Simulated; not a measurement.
# Ge2Ca4, r2SCAN with spin-orbit coupling: a self-consistent calculation at fixed positions

Program: an electronic-structure code (development build), plane waves with its own PAW datasets. The cell matches entry 1535808 of the Crystallography Open Database, at 0.994 times its volume per atom.

## Input

Lengths are in Å, energies in eV and positions fractional. Keys for the starting density, mixing and convergence are left out.

```yaml
crystal:
  lattice:
    - [2.747933, 4.759558, 0.0]
    - [-2.747933, 4.759558, 0.0]
    - [0.0, 0.0, 7.156503]
  atoms:
    - { symbol: Ge, position: [0.3333, 0.3334, 0.276] }
    - { symbol: Ge, position: [0.6666, 0.6667, 0.776] }
    - { symbol: Ca, position: [0.0, 0.0, 0.028] }
    - { symbol: Ca, position: [0.0, 0.0, 0.528] }
    - { symbol: Ca, position: [0.3333, 0.3334, 0.796] }
    - { symbol: Ca, position: [0.6666, 0.6667, 0.296] }
kpoints:
  mp_grid: { grid: [4, 4, 3], shift: [0.0, 0.0, 0.0] }
magnetization:
  noncollinear: true
  spin_orbit: true
scf:
  occupations: { method: fermi_dirac }
hamiltonian:
  pseudopotentials: { kind: paw_fr }
  xc: r2scan
basis:
  ecutwfc: 500
```

## Result

- Free energy: -15887.9887 eV per cell, -2647.9981 eV per atom (its zero depends on the PAW datasets)
- Energy extrapolated to zero smearing: -15887.9744 eV per cell
- Valence electrons: 68
- k-points at the start of the run: 17
- Spin: spinor wavefunctions, with every site's spin moment under 0.01 μB

Electrons near each atom are the smooth valence density's integral over a sphere (radii in Å: Ge 1.40, Ca 1.40). The spheres may overlap, only waves up to 11 Å⁻¹ are summed, and the values aren't ionic charges.

| Atom | Electrons |
|---|---|
| Ge 1 | 12.74 |
| Ge 2 | 12.74 |
| Ca 3 | 8.34 |
| Ca 4 | 8.34 |
| Ca 5 | 8.37 |
| Ca 6 | 8.37 |

Long-wave Fourier components of the smooth valence density, as the integral over the cell of the density times exp(-iG·r), in electrons:

| h k l | d, Å | Re | Im |
|---|---|---|---|
| 0 1 0 | 4.760 | -4.60 | 0.01 |
| 1 0 0 | 4.760 | -4.60 | -0.01 |
| 1 1 0 | 4.760 | -4.59 | 0.00 |
| 0 1 1 | 3.963 | -7.97 | -0.17 |
| 0 1 -1 | 3.963 | 7.97 | -0.18 |
| 1 0 1 | 3.963 | -7.97 | -0.18 |
| 1 0 -1 | 3.963 | 7.97 | -0.17 |
| 1 1 1 | 3.963 | 7.97 | 0.17 |
| 1 1 -1 | 3.963 | -7.97 | 0.17 |
| 0 0 2 | 3.578 | -19.0 | 9.42 |
| 0 1 2 | 2.860 | 23.3 | -9.59 |
| 0 1 -2 | 2.860 | 23.3 | 9.59 |
| 1 0 2 | 2.860 | 23.3 | -9.59 |
| 1 0 -2 | 2.860 | 23.3 | 9.59 |

This state isn't known to be the ground state.
